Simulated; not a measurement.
# Mo2Ta2O2, PBE with spin-orbit coupling: a self-consistent calculation at fixed positions

Program: an electronic-structure code (development build), plane waves with its own PAW datasets. The cell is a known structure type with other elements put in, at an estimated volume. It was generated, and needn't be a real material.

## Input

Lengths are in Å, energies in eV and positions fractional. Keys for the starting density, mixing and convergence are left out.

```yaml
crystal:
  lattice:
    - [3.096171, 0.0, 0.0]
    - [0.0, 3.096171, 0.0]
    - [0.0, 0.0, 7.838407]
  atoms:
    - { symbol: Mo, position: [0.0, 0.5, 0.9], spin: 2, spin_axis: [0.0, 0.0, 1.0] }
    - { symbol: Mo, position: [0.5, 0.0, 0.1], spin: 2, spin_axis: [0.0, 0.0, 1.0] }
    - { symbol: Ta, position: [0.0, 0.5, 0.335] }
    - { symbol: Ta, position: [0.5, 0.0, 0.665] }
    - { symbol: O, position: [0.0, 0.5, 0.617] }
    - { symbol: O, position: [0.5, 0.0, 0.383] }
kpoints:
  mp_grid: { grid: [6, 6, 3], shift: [0.5, 0.5, 0.0] }
magnetization:
  noncollinear: true
  spin_orbit: true
scf:
  occupations: { method: fermi_dirac }
hamiltonian:
  pseudopotentials: { kind: paw_fr }
  xc: pbe
basis:
  ecutwfc: 420
```

## Result

- Free energy: -30958.9574 eV per cell, -5159.8262 eV per atom (its zero depends on the PAW datasets)
- Energy extrapolated to zero smearing: -30958.9050 eV per cell
- Valence electrons: 66
- k-points at the start of the run: 12
- Spin: spinor wavefunctions, with every site's spin moment under 0.01 μB

Electrons near each atom are the smooth valence density's integral over a sphere (radii in Å: Mo 1.40, Ta 1.40, O 0.95). The spheres may overlap, only waves up to 11 Å⁻¹ are summed, and the values aren't ionic charges.

| Atom | Electrons |
|---|---|
| Mo 1 | 12.92 |
| Mo 2 | 12.92 |
| Ta 3 | 11.47 |
| Ta 4 | 11.47 |
| O 5 | 5.80 |
| O 6 | 5.80 |

Long-wave Fourier components of the smooth valence density, as its integral over the cell times exp(-iG·r), in electrons:

| h k l | d, Å | Re | Im |
|---|---|---|---|
| 0 0 1 | 7.838 | 0.46 | 0.00 |
| 0 0 2 | 3.919 | -1.27 | 0.00 |
| 0 1 1 | 2.880 | 0.00 | -3.48 |
| 0 1 -1 | 2.880 | 0.00 | 3.48 |
| 1 0 1 | 2.880 | 0.00 | 3.48 |
| 1 0 -1 | 2.880 | 0.00 | -3.48 |
| 0 0 3 | 2.613 | 11.3 | 0.00 |
| 0 1 2 | 2.429 | 0.00 | -12.5 |
| 0 1 -2 | 2.429 | 0.00 | 12.5 |
| 1 0 2 | 2.429 | 0.00 | 12.5 |
| 1 0 -2 | 2.429 | 0.00 | -12.5 |
| 1 1 0 | 2.189 | -25.0 | 0.00 |
| 1 -1 0 | 2.189 | -25.0 | 0.00 |
| 1 1 1 | 2.109 | 1.08 | 0.00 |

This state isn't known to be the ground state.
